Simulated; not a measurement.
# Ru2Lu, a composed functional: a self-consistent calculation at fixed positions

Program: an electronic-structure code (development build), plane waves with its own PAW datasets. The cell is a crystal's, with a point defect. It was generated, and needn't be a real material.

## Input

Lengths are in Å, energies in eV and positions fractional. Keys for the starting density, mixing and convergence are left out.

```yaml
crystal:
  lattice:
    - [3.308264, -0.039379, -3.340853]
    - [-0.020047, 3.346498, 0.019332]
    - [3.293029, -0.000715, 3.325618]
  atoms:
    - { symbol: Ru, position: [0.964636, 0.516077, 0.529625] }
    - { symbol: Ru, position: [0.500613, 0.467612, 0.016396] }
    - { symbol: Lu, position: [0.005518, 0.061346, 0.966074] }
kpoints:
  mp_grid: { grid: [4, 5, 4], shift: [0.0, 0.0, 0.0] }
magnetization:
  spin_polarized: false
scf:
  occupations: { method: fermi_dirac }
  lower_state_search: "off"
hamiltonian:
  pseudopotentials: { kind: paw }
  xc: { exchange: r2scan, correlation: pbe }
basis:
  ecutwfc: 500
```

## Result

- Free energy: -26517.1314 eV per cell, -8839.0438 eV per atom (its zero depends on the PAW datasets)
- Energy extrapolated to zero smearing: -26517.0278 eV per cell
- Valence electrons: 57
- k-points at the start of the run: 42
- Spin: not polarised

Electrons near each atom are the smooth valence density's integral over a sphere (radii in Å: Ru 1.40, Lu 1.40). The spheres may overlap, only waves up to 11 Å⁻¹ are summed, and the values aren't ionic charges.

| Atom | Electrons |
|---|---|
| Ru 1 | 14.89 |
| Ru 2 | 14.83 |
| Lu 3 | 23.14 |

Long-wave Fourier components of the smooth valence density, as the integral over the cell of the density times exp(-iG·r), in electrons:

| h k l | d, Å | Re | Im |
|---|---|---|---|
| 1 0 0 | 4.701 | 20.6 | 2.16 |
| 0 0 1 | 4.680 | 20.5 | 5.57 |
| 0 1 0 | 3.346 | -3.96 | -7.98 |
| 1 0 -1 | 3.333 | -2.42 | -9.73 |
| 1 0 1 | 3.300 | -2.94 | 4.02 |
| 1 -1 0 | 2.748 | 15.5 | 0.96 |
| 0 1 -1 | 2.723 | 13.6 | -11.0 |
| 0 1 1 | 2.721 | 15.5 | -6.21 |
| 1 1 0 | 2.705 | 14.5 | -5.94 |
| 1 -1 -1 | 2.375 | 28.6 | 4.89 |
| 1 -1 1 | 2.364 | 26.8 | 6.52 |
| 2 0 0 | 2.350 | 28.6 | 2.16 |
| 1 1 -1 | 2.348 | 25.8 | -4.13 |
| 0 0 2 | 2.340 | 27.3 | 1.80 |

This state isn't known to be the ground state.
